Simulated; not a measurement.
# La2As2O7B, r2SCAN: a self-consistent calculation at fixed positions

Program: an electronic-structure code (development build), plane waves with its own PAW datasets. The cell is a crystal's, with a point defect. It was generated, and needn't be a real material.

## Input

Lengths are in Å, energies in eV and positions fractional. Keys for the starting density, mixing and convergence are left out.

```yaml
crystal:
  lattice:
    - [-3.475915, 3.660466, 3.453601]
    - [3.334661, -3.616065, 3.246294]
    - [3.643081, 3.783231, -3.404021]
  atoms:
    - { symbol: La, position: [0.869542, 0.131, 0.741683] }
    - { symbol: La, position: [0.151648, 0.900175, 0.270346] }
    - { symbol: As, position: [0.626982, 0.370975, 0.250964] }
    - { symbol: As, position: [0.345782, 0.607045, 0.736694] }
    - { symbol: O, position: [0.624704, 0.198368, 0.424252] }
    - { symbol: O, position: [0.204629, 0.2663, 0.581926] }
    - { symbol: O, position: [0.270217, 0.210958, 0.100702] }
    - { symbol: B, position: [0.204017, 0.649637, 0.947466] }
    - { symbol: O, position: [0.383644, 0.807982, 0.583433] }
    - { symbol: O, position: [0.813579, 0.365644, 0.068856] }
    - { symbol: O, position: [0.716907, 0.797657, 0.918193] }
    - { symbol: O, position: [0.804682, 0.725729, 0.425018] }
kpoints:
  mp_grid: { grid: [4, 4, 4], shift: [0.5, 0.5, 0.5] }
magnetization:
  spin_polarized: false
scf:
  occupations: { method: fermi_dirac }
  lower_state_search: "off"
hamiltonian:
  pseudopotentials: { kind: paw }
  xc: r2scan
basis:
  ecutwfc: 500
```

## Result

- Free energy: -26395.6715 eV per cell, -2199.6393 eV per atom (its zero depends on the PAW datasets)
- Energy extrapolated to zero smearing: -26395.6075 eV per cell
- Valence electrons: 97
- k-points at the start of the run: 32
- Spin: not polarised

Electrons near each atom are the smooth valence density's integral over a sphere (radii in Å: La 1.40, As 1.40, O 0.95, B 1.15). The spheres may overlap, only waves up to 11 Å⁻¹ are summed, and the values aren't ionic charges.

| Atom | Electrons |
|---|---|
| La 1 | 8.31 |
| La 2 | 8.43 |
| As 3 | 15.99 |
| As 4 | 16.18 |
| O 5 | 5.81 |
| O 6 | 5.95 |
| O 7 | 5.71 |
| B 8 | 3.07 |
| O 9 | 5.77 |
| O 10 | 5.73 |
| O 11 | 5.65 |
| O 12 | 5.84 |

Long-wave Fourier components of the smooth valence density, as its integral over the cell times exp(-iG·r), in electrons:

| h k l | d, Å | Re | Im |
|---|---|---|---|
| 0 0 1 | 5.208 | -5.26 | -1.59 |
| 1 0 0 | 5.013 | -10.1 | 0.95 |
| 1 -1 0 | 4.970 | 0.69 | -0.74 |
| 0 1 -1 | 4.939 | 10.7 | -1.76 |
| 1 0 -1 | 4.937 | -8.47 | 2.67 |
| 0 1 0 | 4.724 | -7.36 | -4.40 |
| 1 -1 1 | 3.719 | -38.5 | 0.09 |
| 1 -1 -1 | 3.484 | 39.9 | -0.35 |
| 1 1 -1 | 3.347 | 0.02 | -2.13 |
| 0 1 -2 | 3.003 | 19.0 | -1.98 |
| 1 0 1 | 2.984 | 17.3 | 4.11 |
| 2 -1 0 | 2.939 | 18.5 | -2.57 |
| 1 0 -2 | 2.936 | 22.7 | 4.32 |
| 1 -2 1 | 2.864 | 15.1 | -2.77 |

This state isn't known to be the ground state.
